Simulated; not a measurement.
# ReC2OH3, a composed functional: a self-consistent calculation at fixed positions

Program: an electronic-structure code (development build), plane waves with its own PAW datasets. The system is an isolated atom, molecule or cluster in a periodic box.

## Input

Lengths are in Å, energies in eV and positions fractional. Keys for the starting density, mixing and convergence are left out.

```yaml
crystal:
  lattice:
    - [15.900628, 0.0, 0.0]
    - [0.0, 15.900628, 0.0]
    - [0.0, 0.0, 15.900628]
  atoms:
    - { symbol: Re, position: [0.5, 0.5, 0.5], spin: 2 }
    - { symbol: C, position: [0.5, 0.5, 0.631128771] }
    - { symbol: O, position: [0.5, 0.5, 0.703452958] }
    - { symbol: C, position: [0.5, 0.5, 0.353617011] }
    - { symbol: H, position: [0.5, 0.564710603, 0.330995263] }
    - { symbol: H, position: [0.556041026, 0.467644699, 0.330995263] }
    - { symbol: H, position: [0.443958974, 0.467644699, 0.330995263] }
kpoints:
  mp_grid: { grid: [1, 1, 1], shift: [0, 0, 0] }
magnetization:
  spin_polarized: true
scf:
  occupations: { method: gaussian, width: 0.1397 }
hamiltonian:
  pseudopotentials: { kind: paw }
  xc:
    exchange: pbe
    correlation: pbe
    exx: [{ coeff: 0.164, omega: 0.755 }, { coeff: 0.074 }]
basis:
  ecutwfc: 420
```

## Result

- Free energy: -11978.0230 eV per cell, -1711.1461 eV per atom (its zero depends on the PAW datasets)
- Energy extrapolated to zero smearing: -11978.0230 eV per cell
- Valence electrons: 32
- k-points at the start of the run: 1
- Spin: collinear
- Total spin moment of the cell: about 4.0 μB

Electrons near each atom are the smooth valence density's integral over a sphere (radii in Å: Re 1.40, C 1.06, O 0.95, H 0.66). The spheres may overlap, only waves up to 11 Å⁻¹ are summed, and the values aren't ionic charges. The spin moments are the program's own, from other spheres that don't overlap.

| Atom | Electrons | Spin moment, μB |
|---|---|---|
| Re 1 | 13.21 | 1.90 |
| C 2 | 4.85 | -0.03 |
| O 3 | 5.99 | 0.01 |
| C 4 | 4.37 | -0.01 |
| H 5 | 0.87 | 0.00 |
| H 6 | 0.87 | 0.00 |
| H 7 | 0.87 | 0.00 |

Long-wave Fourier components of the smooth valence density, as its integral over the cell times exp(-iG·r), in electrons:

| h k l | d, Å | Re | Im |
|---|---|---|---|
| 0 0 1 | 15.901 | -22.7 | 2.82 |
| 0 1 0 | 15.901 | -31.2 | -0.01 |
| 1 0 0 | 15.901 | -31.3 | 0.00 |
| 0 1 1 | 11.243 | 22.1 | -2.88 |
| 0 1 -1 | 11.243 | 22.1 | 2.88 |
| 1 0 1 | 11.243 | 22.1 | -2.89 |
| 1 0 -1 | 11.243 | 22.1 | 2.89 |
| 1 1 0 | 11.243 | 30.5 | -0.02 |
| 1 -1 0 | 11.243 | 30.5 | 0.02 |
| 1 1 1 | 9.180 | -21.6 | 2.95 |
| 1 1 -1 | 9.180 | -21.6 | -2.94 |
| 1 -1 1 | 9.180 | -21.6 | 2.94 |
| 1 -1 -1 | 9.180 | -21.6 | -2.95 |
| 0 0 2 | 7.950 | 5.80 | -0.73 |

This state isn't known to be the ground state.
